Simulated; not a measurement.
# YBaCo2N5, r2SCANh: a self-consistent calculation at fixed positions

Program: an electronic-structure code (development build), plane waves with its own PAW datasets. The cell is a known structure type with other elements put in, at an estimated volume. It was generated, and needn't be a real material.

## Input

Lengths are in Å, energies in eV and positions fractional. Keys for the starting density, mixing and convergence are left out.

```yaml
crystal:
  lattice:
    - [3.977116, 0.0, 0.0]
    - [0.0, 3.957035, 0.0]
    - [0.0, 0.0, 7.649474]
  atoms:
    - { symbol: "Y", position: [0.0, 0.0, 0.5] }
    - { symbol: Ba, position: [0.0, 0.0, 0.0] }
    - { symbol: Co, position: [0.5, 0.5, 0.26399] }
    - { symbol: Co, position: [0.5, 0.5, 0.73601] }
    - { symbol: "N", position: [0.5, 0.5, 0.0] }
    - { symbol: "N", position: [0.5, 0.0, 0.3137] }
    - { symbol: "N", position: [0.5, 0.0, 0.6863] }
    - { symbol: "N", position: [0.0, 0.5, 0.3127] }
    - { symbol: "N", position: [0.0, 0.5, 0.6873] }
kpoints:
  mp_grid: { grid: [3, 3, 2], shift: [0, 0, 0] }
magnetization:
  spin_polarized: false
scf:
  occupations: { method: gaussian, width: 0.0158 }
hamiltonian:
  pseudopotentials: { kind: paw }
  xc: r2scanh
basis:
  ecutwfc: 500
```

## Result

The hybrid ran on the mesh above. Its free energy and density were then corrected to a 5×5×3 mesh, by adding the change that an r2SCAN run showed between the two meshes.

- Free energy: -22005.7350 eV per cell, -2445.0817 eV per atom (its zero depends on the PAW datasets)
- Valence electrons: 80
- k-points at the start of the run: 8
- Spin: not polarised

Electrons near each atom are the smooth valence density's integral over a sphere (radii in Å: Y 1.40, Ba 1.40, Co 1.39, N 1.02). The spheres may overlap, only waves up to 11 Å⁻¹ are summed, and the values aren't ionic charges.

| Atom | Electrons |
|---|---|
| Y 1 | 8.96 |
| Ba 2 | 7.38 |
| Co 3 | 17.00 |
| Co 4 | 17.00 |
| N 5 | 4.63 |
| N 6 | 4.68 |
| N 7 | 4.68 |
| N 8 | 4.68 |
| N 9 | 4.68 |

Long-wave Fourier components of the smooth valence density, as its integral over the cell times exp(-iG·r), in electrons:

| h k l | d, Å | Re | Im |
|---|---|---|---|
| 0 0 1 | 7.649 | -6.68 | 0.00 |
| 1 0 0 | 3.977 | -19.9 | 0.00 |
| 0 1 0 | 3.957 | -19.9 | 0.00 |
| 0 0 2 | 3.825 | -22.8 | 0.00 |
| 1 0 1 | 3.529 | -3.24 | 0.00 |
| 1 0 -1 | 3.529 | -3.24 | 0.00 |
| 0 1 1 | 3.515 | -3.32 | 0.00 |
| 0 1 -1 | 3.515 | -3.32 | 0.00 |
| 1 1 0 | 2.805 | 22.2 | 0.00 |
| 1 -1 0 | 2.805 | 22.2 | 0.00 |
| 1 0 2 | 2.757 | 27.9 | 0.00 |
| 1 0 -2 | 2.757 | 27.9 | 0.00 |
| 0 1 2 | 2.750 | 28.0 | 0.00 |
| 0 1 -2 | 2.750 | 28.0 | 0.00 |

This state isn't known to be the ground state.
